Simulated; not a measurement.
# CoN2C2S2, LDA +U: a self-consistent calculation at fixed positions

Program: an electronic-structure code (development build), plane waves with its own PAW datasets. The cell is strained, with displaced atoms. It was generated, and needn't be a real material.

## Input

Lengths are in Å, energies in eV and positions fractional. Keys for the starting density, mixing and convergence are left out.

```yaml
crystal:
  lattice:
    - [-0.141894, 3.746045, 0.101431]
    - [5.378583, -2.076026, -0.070204]
    - [1.759888, -0.227543, -5.677194]
  atoms:
    - { symbol: Co, position: [0.956865, 0.974578, 0.994947] }
    - { symbol: "N", position: [0.838847, 0.726333, 0.831185] }
    - { symbol: "N", position: [0.166896, 0.282978, 0.162841] }
    - { symbol: C, position: [0.769965, 0.54505, 0.76944] }
    - { symbol: C, position: [0.238687, 0.484108, 0.211278] }
    - { symbol: S, position: [0.610575, 0.245785, 0.748808] }
    - { symbol: S, position: [0.360949, 0.754892, 0.247669] }
kpoints:
  mp_grid: { grid: [5, 4, 3], shift: [0.0, 0.5, 0.5] }
magnetization:
  spin_polarized: true
scf:
  occupations: { method: fermi_dirac }
hamiltonian:
  pseudopotentials: { kind: paw }
  xc: lda
  hubbard:
    projectors: all-electron-ortho-atomic
    sites: [{ species: Co, l: d, u: 5.63, j: 0.61 }]
    double_counting: amf
basis:
  ecutwfc: 420
```

## Result

- Free energy: -8034.9793 eV per cell, -1147.8542 eV per atom (its zero depends on the PAW datasets)
- Energy extrapolated to zero smearing: -8034.9793 eV per cell
- Valence electrons: 47
- k-points at the start of the run: 30
- Spin: collinear
- Total spin moment of the cell: about 1.0 μB

Electrons near each atom are the smooth valence density's integral over a sphere (radii in Å: Co 1.39, N 1.02, C 1.06, S 1.32). The spheres may overlap, only waves up to 11 Å⁻¹ are summed, and the values aren't ionic charges. The spin moments are the program's own, from other spheres that don't overlap.

| Atom | Electrons | Spin moment, μB |
|---|---|---|
| Co 1 | 16.59 | 0.73 |
| N 2 | 5.47 | 0.02 |
| N 3 | 5.22 | 0.02 |
| C 4 | 4.98 | 0.00 |
| C 5 | 4.94 | 0.00 |
| S 6 | 5.70 | 0.02 |
| S 7 | 5.95 | 0.01 |

Eigenvalues of the Hubbard occupation matrices (spin up; spin down):

- Co 1 3d: 0.15 0.98 0.98 0.99 0.99; 0.17 0.19 0.98 0.98 0.99

Long-wave Fourier components of the smooth valence density, as its integral over the cell times exp(-iG·r), in electrons:

| h k l | d, Å | Re | Im |
|---|---|---|---|
| 0 0 1 | 5.664 | 21.0 | 0.63 |
| 0 1 0 | 5.058 | 7.22 | 2.91 |
| 0 1 1 | 4.492 | 12.3 | 3.01 |
| 1 -1 0 | 3.568 | 14.8 | 1.17 |
| 1 0 0 | 3.440 | 12.6 | 3.07 |
| 0 1 -1 | 3.316 | 12.4 | 1.50 |
| 1 -1 -1 | 3.259 | 2.87 | 0.67 |
| 1 0 1 | 3.008 | 0.70 | 3.23 |
| 1 0 -1 | 2.877 | 25.8 | 2.53 |
| 0 1 2 | 2.859 | 10.4 | 2.72 |
| 0 0 2 | 2.832 | 0.57 | 0.10 |
| 1 -1 1 | 2.825 | 25.2 | 2.76 |
| 1 -2 -1 | 2.620 | 6.35 | -0.93 |
| 0 2 1 | 2.616 | 12.0 | 3.74 |

This state isn't known to be the ground state.
